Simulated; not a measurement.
# Mn4WSe2, r2SCAN: a self-consistent calculation at fixed positions

Program: an electronic-structure code (development build), plane waves with its own PAW datasets. The cell is a stack of two films. It was generated, and needn't be a real material.

## Input

Lengths are in Å, energies in eV and positions fractional. Keys for the starting density, mixing and convergence are left out.

```yaml
crystal:
  lattice:
    - [2.969774, -0.020249, -0.028241]
    - [-1.246361, -2.74899, -0.006269]
    - [-0.14578, 0.104906, 14.803805]
  atoms:
    - { symbol: Mn, position: [0.286709, 0.984909, 0.063246] }
    - { symbol: Mn, position: [0.900014, 0.487635, 0.169369] }
    - { symbol: Mn, position: [0.335172, 0.011346, 0.27836] }
    - { symbol: Mn, position: [0.814753, 0.581425, 0.403204] }
    - { symbol: W, position: [0.425585, 0.347516, 0.72565] }
    - { symbol: Se, position: [0.19398, 0.743486, 0.580971] }
    - { symbol: Se, position: [0.134199, 0.649621, 0.859304] }
kpoints:
  mp_grid: { grid: [7, 6, 2], shift: [0.0, 0.5, 0.0] }
magnetization:
  spin_polarized: true
  magnetic_field: 344.4
scf:
  occupations: { method: fermi_dirac }
hamiltonian:
  pseudopotentials: { kind: paw }
  xc: r2scan
total_charge: -1
basis:
  ecutwfc: 500
```

## Result

- Free energy: -36952.5703 eV per cell, -5278.9386 eV per atom (its zero depends on the PAW datasets)
- Energy extrapolated to zero smearing: -36952.4804 eV per cell
- Valence electrons: 107
- k-points at the start of the run: 42
- Spin: collinear
- Total spin moment of the cell: about 7.8 μB

Electrons near each atom are the smooth valence density's integral over a sphere (radii in Å: Mn 1.40, W 1.40, Se 1.40). The spheres may overlap, only waves up to 11 Å⁻¹ are summed, and the values aren't ionic charges. The spin moments are the program's own, from other spheres that don't overlap.

| Atom | Electrons | Spin moment, μB |
|---|---|---|
| Mn 1 | 14.45 | 3.40 |
| Mn 2 | 14.95 | -2.80 |
| Mn 3 | 14.70 | 2.90 |
| Mn 4 | 14.20 | 3.79 |
| W 5 | 12.46 | -0.04 |
| Se 6 | 15.18 | 0.00 |
| Se 7 | 15.27 | 0.01 |

Long-wave Fourier components of the smooth valence density, as its integral over the cell times exp(-iG·r), in electrons:

| h k l | d, Å | Re | Im |
|---|---|---|---|
| 0 0 1 | 14.801 | 0.20 | -8.30 |
| 0 0 2 | 7.400 | -12.9 | -5.68 |
| 0 0 3 | 4.934 | -6.15 | -2.32 |
| 0 0 4 | 3.700 | -14.9 | -11.8 |
| 0 0 5 | 2.960 | 4.69 | -7.35 |
| 0 1 0 | 2.757 | -9.04 | 17.5 |
| 0 1 -1 | 2.717 | 10.8 | 2.33 |
| 1 0 0 | 2.713 | 9.07 | -23.2 |
| 0 1 1 | 2.704 | 2.13 | -14.6 |
| 1 0 -1 | 2.679 | -9.80 | -5.66 |
| 1 0 1 | 2.657 | 12.9 | -9.63 |
| 0 1 -2 | 2.595 | 9.06 | 19.0 |
| 0 1 2 | 2.572 | -0.96 | 4.02 |
| 1 0 -2 | 2.566 | 14.3 | -1.51 |

This state isn't known to be the ground state.
